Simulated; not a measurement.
# S8Mg4, PBE: a self-consistent calculation at fixed positions

Program: an electronic-structure code (development build), plane waves with its own PAW datasets. The cell is a slab in vacuum. It was generated, and needn't be a real material.

## Input

Lengths are in Å, energies in eV and positions fractional. Keys for the starting density, mixing and convergence are left out.

```yaml
crystal:
  lattice:
    - [6.005505, 0.0, 0.0]
    - [-0.999596, -3.263483, 0.0]
    - [0.0, 0.0, 23.201753]
  atoms:
    - { symbol: S, position: [0.744137, 0.621266, 0.094199] }
    - { symbol: S, position: [0.665442, 0.03878, 0.21962] }
    - { symbol: S, position: [0.577238, 0.494528, 0.343628] }
    - { symbol: S, position: [0.48628, 0.947812, 0.469748] }
    - { symbol: S, position: [0.166887, 0.848314, 0.027062] }
    - { symbol: S, position: [0.079218, 0.276102, 0.155715] }
    - { symbol: S, position: [0.973198, 0.728929, 0.279096] }
    - { symbol: S, position: [0.893775, 0.141578, 0.398923] }
    - { symbol: Mg, position: [0.954439, 0.24508, 0.056117] }
    - { symbol: Mg, position: [0.869166, 0.637306, 0.186344] }
    - { symbol: Mg, position: [0.768292, 0.090294, 0.311516] }
    - { symbol: Mg, position: [0.68322, 0.552403, 0.436866] }
kpoints:
  mp_grid: { grid: [3, 6, 1], shift: [0.0, 0.5, 0.0] }
magnetization:
  spin_polarized: false
scf:
  occupations: { method: fermi_dirac }
  lower_state_search: "off"
hamiltonian:
  pseudopotentials: { kind: paw }
  xc: pbe
basis:
  ecutwfc: 420
```

## Result

- Free energy: -14905.6417 eV per cell, -1242.1368 eV per atom (its zero depends on the PAW datasets)
- Energy extrapolated to zero smearing: -14905.4169 eV per cell
- Valence electrons: 88
- k-points at the start of the run: 9
- Spin: not polarised

Electrons near each atom are the smooth valence density's integral over a sphere (radii in Å: S 1.32, Mg 1.40). The spheres may overlap, only waves up to 11 Å⁻¹ are summed, and the values aren't ionic charges.

| Atom | Electrons |
|---|---|
| S 1 | 5.33 |
| S 2 | 5.41 |
| S 3 | 5.45 |
| S 4 | 5.27 |
| S 5 | 5.25 |
| S 6 | 5.34 |
| S 7 | 5.41 |
| S 8 | 5.38 |
| Mg 9 | 9.87 |
| Mg 10 | 10.42 |
| Mg 11 | 10.67 |
| Mg 12 | 10.04 |

Long-wave Fourier components of the smooth valence density, as its integral over the cell times exp(-iG·r), in electrons:

| h k l | d, Å | Re | Im |
|---|---|---|---|
| 0 0 1 | 23.202 | 0.52 | -56.0 |
| 0 0 2 | 11.601 | 0.05 | 0.70 |
| 0 0 3 | 7.734 | 1.68 | -18.4 |
| 0 0 4 | 5.800 | 1.18 | -0.19 |
| 1 0 0 | 5.742 | 15.3 | 33.7 |
| 1 0 1 | 5.574 | 46.7 | -21.6 |
| 1 0 -1 | 5.574 | -5.84 | 1.89 |
| 1 0 2 | 5.146 | -12.0 | -24.4 |
| 1 0 -2 | 5.146 | 3.78 | 6.02 |
| 0 0 5 | 4.640 | 1.95 | -13.4 |
| 1 0 3 | 4.610 | 7.78 | -1.74 |
| 1 0 -3 | 4.610 | -1.06 | 0.95 |
| 1 0 4 | 4.081 | -3.98 | -11.9 |
| 1 0 -4 | 4.081 | 1.61 | 3.02 |

This state isn't known to be the ground state.
